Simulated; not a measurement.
# CeHg2, PBE: a self-consistent calculation at fixed positions

Program: an electronic-structure code (development build), plane waves with its own PAW datasets. The cell matches entry 1525027 of the Crystallography Open Database, at 1.048 times its volume per atom.

## Input

Lengths are in Å, energies in eV and positions fractional. Keys for the starting density, mixing and convergence are left out.

```yaml
crystal:
  lattice:
    - [5.019504, 0.0, 0.0]
    - [-2.509752, 4.34702, 0.0]
    - [0.0, 0.0, 3.595517]
  atoms:
    - { symbol: Ce, position: [0.0, 0.0, 0.0] }
    - { symbol: Hg, position: [0.3333, 0.6667, 0.5] }
    - { symbol: Hg, position: [0.6666, 0.3333, 0.5] }
kpoints:
  mp_grid: { grid: [4, 4, 5], shift: [0.0, 0.0, 0.5] }
magnetization:
  spin_polarized: false
scf:
  occupations: { method: fermi_dirac }
  lower_state_search: "off"
hamiltonian:
  pseudopotentials: { kind: paw }
  xc: pbe
basis:
  ecutwfc: 420
```

## Result

- Free energy: -34203.6554 eV per cell, -11401.2185 eV per atom (its zero depends on the PAW datasets)
- Energy extrapolated to zero smearing: -34203.5160 eV per cell
- Valence electrons: 52
- k-points at the start of the run: 21
- Spin: not polarised

Electrons near each atom are the smooth valence density's integral over a sphere (radii in Å: Ce 1.40, Hg 1.40). The spheres may overlap, only waves up to 11 Å⁻¹ are summed, and the values aren't ionic charges.

| Atom | Electrons |
|---|---|
| Ce 1 | 9.27 |
| Hg 2 | 18.65 |
| Hg 3 | 18.65 |

Long-wave Fourier components of the smooth valence density, as its integral over the cell times exp(-iG·r), in electrons:

| h k l | d, Å | Re | Im |
|---|---|---|---|
| 0 1 0 | 4.347 | -8.50 | 0.00 |
| 1 0 0 | 4.347 | -8.50 | 0.00 |
| 1 -1 0 | 4.347 | -8.50 | 0.00 |
| 0 0 1 | 3.595 | -22.6 | 0.00 |
| 0 1 1 | 2.771 | 15.5 | 0.00 |
| 0 1 -1 | 2.771 | 15.5 | 0.00 |
| 1 0 1 | 2.771 | 15.5 | 0.00 |
| 1 0 -1 | 2.771 | 15.5 | 0.00 |
| 1 -1 1 | 2.771 | 15.5 | 0.00 |
| 1 -1 -1 | 2.771 | 15.5 | 0.00 |
| 1 1 0 | 2.510 | 24.1 | 0.01 |
| 1 -2 0 | 2.510 | 24.1 | 0.01 |
| 2 -1 0 | 2.510 | 24.1 | 0.01 |
| 0 2 0 | 2.174 | -6.55 | 0.00 |

This state isn't known to be the ground state.
